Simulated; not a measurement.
# Tl4Pd2Sr2, PBE +U with spin-orbit coupling: a self-consistent calculation at fixed positions

Program: an electronic-structure code (development build), plane waves with its own PAW datasets. The cell is strained, with displaced atoms. It was generated, and needn't be a real material.

## Input

Lengths are in Å, energies in eV and positions fractional. Keys for the starting density, mixing and convergence are left out.

```yaml
crystal:
  lattice:
    - [4.384603, -0.016867, 0.0743]
    - [2.212949, -5.467731, 0.067716]
    - [-0.134653, 0.04525, -8.429385]
  atoms:
    - { symbol: Tl, position: [0.159671, 0.701381, 0.449472] }
    - { symbol: Tl, position: [0.849693, 0.296251, 0.935167] }
    - { symbol: Tl, position: [0.864779, 0.287142, 0.549733] }
    - { symbol: Tl, position: [0.190789, 0.687709, 0.060111] }
    - { symbol: Pd, position: [0.271946, 0.442325, 0.763977], spin: 1, spin_axis: [-0.01597, 0.00537, -0.99986] }
    - { symbol: Pd, position: [0.700434, 0.557562, 0.254648], spin: 1, spin_axis: [-0.01597, 0.00537, -0.99986] }
    - { symbol: Sr, position: [0.426939, 0.123634, 0.253578] }
    - { symbol: Sr, position: [0.546708, 0.88452, 0.744255] }
kpoints:
  mp_grid: { grid: [5, 4, 2], shift: [0.0, 0.0, 0.0] }
magnetization:
  noncollinear: true
  spin_orbit: true
scf:
  occupations: { method: gaussian, width: 0.0643 }
hamiltonian:
  pseudopotentials: { kind: paw_fr }
  xc: pbe
  hubbard:
    projectors: all-electron-ortho-atomic
    sites: [{ species: Pd, l: d, u_eff: 1.13 }]
basis:
  ecutwfc: 420
```

## Result

- Free energy: -66962.1242 eV per cell, -8370.2655 eV per atom (its zero depends on the PAW datasets)
- Energy extrapolated to zero smearing: -66962.1212 eV per cell
- Valence electrons: 108
- k-points at the start of the run: 40
- Spin: spinor wavefunctions, with every site's spin moment under 0.01 μB

Electrons near each atom are the smooth valence density's integral over a sphere (radii in Å: Tl 1.40, Pd 1.40, Sr 1.40). The spheres may overlap, only waves up to 11 Å⁻¹ are summed, and the values aren't ionic charges.

| Atom | Electrons |
|---|---|
| Tl 1 | 11.38 |
| Tl 2 | 11.40 |
| Tl 3 | 11.38 |
| Tl 4 | 11.41 |
| Pd 5 | 17.34 |
| Pd 6 | 17.36 |
| Sr 7 | 8.04 |
| Sr 8 | 8.04 |

Eigenvalues of the Hubbard occupation matrices (spin and orbital together):

- Pd 5 4d: 0.92 0.92 0.94 0.94 0.96 0.96 0.97 0.97 0.98 0.98
- Pd 6 4d: 0.91 0.91 0.94 0.94 0.96 0.96 0.97 0.97 0.98 0.98

Long-wave Fourier components of the smooth valence density, as its integral over the cell times exp(-iG·r), in electrons:

| h k l | d, Å | Re | Im |
|---|---|---|---|
| 0 0 1 | 8.425 | -0.16 | 0.21 |
| 0 1 0 | 5.459 | -31.1 | -0.85 |
| 0 1 -1 | 4.604 | -16.3 | -1.46 |
| 0 1 1 | 4.559 | 11.9 | 0.09 |
| 0 0 2 | 4.213 | -13.3 | 3.63 |
| 1 1 0 | 4.078 | 7.72 | -2.38 |
| 1 0 0 | 4.057 | 1.68 | -3.43 |
| 1 1 -1 | 3.721 | 14.1 | 3.77 |
| 1 0 -1 | 3.694 | -14.1 | -4.91 |
| 1 1 1 | 3.622 | -12.7 | -1.19 |
| 1 0 1 | 3.618 | 10.3 | 1.20 |
| 0 1 -2 | 3.353 | 6.56 | 2.91 |
| 0 1 2 | 3.318 | 11.5 | -2.68 |
| 1 1 -2 | 2.982 | 25.6 | 0.79 |

This state isn't known to be the ground state.
